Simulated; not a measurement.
# Se8Cu4Sm4, PBE: a self-consistent calculation at fixed positions

Program: an electronic-structure code (development build), plane waves with its own PAW datasets. The cell is strained, with displaced atoms. It was generated, and needn't be a real material.

## Input

Lengths are in Å, energies in eV and positions fractional. Keys for the starting density, mixing and convergence are left out.

```yaml
crystal:
  lattice:
    - [6.682469, 0.014113, 0.022503]
    - [0.015631, 7.342369, -0.090619]
    - [-0.854537, -0.087999, 6.995804]
  atoms:
    - { symbol: Se, position: [0.070526, 0.373332, 0.275829] }
    - { symbol: Se, position: [0.90599, 0.889117, 0.208409] }
    - { symbol: Se, position: [0.905545, 0.610024, 0.706118] }
    - { symbol: Se, position: [0.084584, 0.125204, 0.802465] }
    - { symbol: Cu, position: [0.061864, 0.652085, 0.03668] }
    - { symbol: Cu, position: [0.899881, 0.154072, 0.459013] }
    - { symbol: Cu, position: [0.931576, 0.338614, 0.932898] }
    - { symbol: Cu, position: [0.086713, 0.84459, 0.565663] }
    - { symbol: Sm, position: [0.289556, 0.040101, 0.209573] }
    - { symbol: Sm, position: [0.696908, 0.555452, 0.291592] }
    - { symbol: Sm, position: [0.675369, 0.922427, 0.801559] }
    - { symbol: Sm, position: [0.310012, 0.455142, 0.692778] }
    - { symbol: Se, position: [0.56376, 0.291843, 0.999446] }
    - { symbol: Se, position: [0.429751, 0.787811, 0.469707] }
    - { symbol: Se, position: [0.442856, 0.686055, 0.003289] }
    - { symbol: Se, position: [0.581801, 0.216829, 0.498345] }
kpoints:
  mp_grid: { grid: [3, 3, 3], shift: [0.5, 0.0, 0.0] }
magnetization:
  spin_polarized: false
scf:
  occupations: { method: fermi_dirac }
  lower_state_search: "off"
hamiltonian:
  pseudopotentials: { kind: paw }
  xc: pbe
basis:
  ecutwfc: 420
```

## Result

- Free energy: -103231.1236 eV per cell, -6451.9452 eV per atom (its zero depends on the PAW datasets)
- Energy extrapolated to zero smearing: -103229.5307 eV per cell
- Valence electrons: 268
- k-points at the start of the run: 14
- Spin: not polarised

Electrons near each atom are the smooth valence density's integral over a sphere (radii in Å: Se 1.40, Cu 1.40, Sm 1.40). The spheres may overlap, only waves up to 11 Å⁻¹ are summed, and the values aren't ionic charges.

| Atom | Electrons |
|---|---|
| Se 1 | 15.16 |
| Se 2 | 15.16 |
| Se 3 | 15.20 |
| Se 4 | 15.31 |
| Cu 5 | 18.56 |
| Cu 6 | 18.68 |
| Cu 7 | 18.84 |
| Cu 8 | 18.47 |
| Sm 9 | 13.73 |
| Sm 10 | 13.76 |
| Sm 11 | 13.68 |
| Sm 12 | 13.69 |
| Se 13 | 15.10 |
| Se 14 | 15.20 |
| Se 15 | 15.22 |
| Se 16 | 15.22 |

Long-wave Fourier components of the smooth valence density, as its integral over the cell times exp(-iG·r), in electrons:

| h k l | d, Å | Re | Im |
|---|---|---|---|
| 0 1 0 | 7.341 | -3.37 | 0.53 |
| 0 0 1 | 6.997 | 1.96 | 1.27 |
| 1 0 0 | 6.636 | 40.2 | 5.25 |
| 0 1 -1 | 5.128 | -28.0 | 3.65 |
| 1 0 -1 | 5.126 | 1.92 | -5.75 |
| 0 1 1 | 5.003 | -26.0 | -3.23 |
| 1 1 0 | 4.926 | 16.3 | -5.53 |
| 1 -1 0 | 4.920 | -13.2 | 2.72 |
| 1 0 1 | 4.554 | 4.50 | 2.18 |
| 1 1 -1 | 4.241 | -5.52 | 0.56 |
| 1 -1 -1 | 4.166 | 5.46 | 1.31 |
| 1 -1 1 | 3.897 | -16.3 | 0.19 |
| 1 1 1 | 3.844 | -34.0 | -2.91 |
| 0 2 0 | 3.670 | -29.6 | -0.37 |

This state isn't known to be the ground state.
